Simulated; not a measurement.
# N2Br2H8, a composed functional: a self-consistent calculation at fixed positions

Program: an electronic-structure code (development build), plane waves with its own PAW datasets. The cell is strained, with displaced atoms. It was generated, and needn't be a real material.

## Input

Lengths are in Å, energies in eV and positions fractional. Keys for the starting density, mixing and convergence are left out.

```yaml
crystal:
  lattice:
    - [5.901443, 6.2e-05, 0.000123]
    - [6.2e-05, 5.901813, -0.000631]
    - [8.8e-05, -0.000448, 4.19032]
  atoms:
    - { symbol: "N", position: [0.993962, 0.983928, 0.999556] }
    - { symbol: "N", position: [0.500919, 0.499627, 0.965323] }
    - { symbol: Br, position: [0.017129, 0.504814, 0.478035] }
    - { symbol: Br, position: [0.503113, 0.008159, 0.535495] }
    - { symbol: H, position: [0.000523, 0.152252, 0.177295] }
    - { symbol: H, position: [0.340904, 0.513317, 0.118972] }
    - { symbol: H, position: [0.019924, 0.84401, 0.174555] }
    - { symbol: H, position: [0.656976, 0.503888, 0.149663] }
    - { symbol: H, position: [0.493221, 0.360953, 0.853107] }
    - { symbol: H, position: [0.847934, 0.992373, 0.877018] }
    - { symbol: H, position: [0.48917, 0.629301, 0.890473] }
    - { symbol: H, position: [0.154708, 0.992259, 0.842884] }
kpoints:
  mp_grid: { grid: [3, 3, 4], shift: [0.0, 0.0, 0.5] }
magnetization:
  spin_polarized: false
scf:
  occupations: { method: fermi_dirac, width: 0.0164 }
  lower_state_search: "off"
hamiltonian:
  pseudopotentials: { kind: paw }
  xc: { exchange: { slater: 0.23, pbe: 0.77 }, correlation: pbesol }
total_charge: 2
basis:
  ecutwfc: 420
```

## Result

- Free energy: -6411.2870 eV per cell, -534.2739 eV per atom (its zero depends on the PAW datasets)
- Energy extrapolated to zero smearing: -6411.2766 eV per cell
- Valence electrons: 30
- k-points at the start of the run: 18
- Spin: not polarised

Electrons near each atom are the smooth valence density's integral over a sphere (radii in Å: N 1.02, Br 1.40, H 0.66). The spheres may overlap, only waves up to 11 Å⁻¹ are summed, and the values aren't ionic charges.

| Atom | Electrons |
|---|---|
| N 1 | 5.25 |
| N 2 | 5.62 |
| Br 3 | 5.60 |
| Br 4 | 5.58 |
| H 5 | 0.61 |
| H 6 | 0.73 |
| H 7 | 0.76 |
| H 8 | 0.64 |
| H 9 | 1.07 |
| H 10 | 0.95 |
| H 11 | 1.38 |
| H 12 | 0.71 |

Long-wave Fourier components of the smooth valence density, as its integral over the cell times exp(-iG·r), in electrons:

| h k l | d, Å | Re | Im |
|---|---|---|---|
| 0 1 0 | 5.902 | -0.20 | 0.47 |
| 1 0 0 | 5.901 | 0.00 | -0.48 |
| 0 0 1 | 4.190 | 3.00 | 1.07 |
| 1 1 0 | 4.173 | 2.96 | 1.48 |
| 1 -1 0 | 4.173 | 2.76 | -0.11 |
| 0 1 -1 | 3.417 | -0.33 | -0.40 |
| 1 0 1 | 3.417 | -0.23 | -2.50 |
| 1 0 -1 | 3.417 | -0.27 | 3.26 |
| 0 1 1 | 3.416 | -0.06 | 1.55 |
| 1 -1 1 | 2.957 | 13.5 | 0.43 |
| 1 1 -1 | 2.957 | 13.5 | -0.49 |
| 1 1 1 | 2.957 | 13.3 | 0.49 |
| 1 -1 -1 | 2.957 | 13.2 | -0.76 |
| 0 2 0 | 2.951 | 13.6 | 0.21 |

This state isn't known to be the ground state.
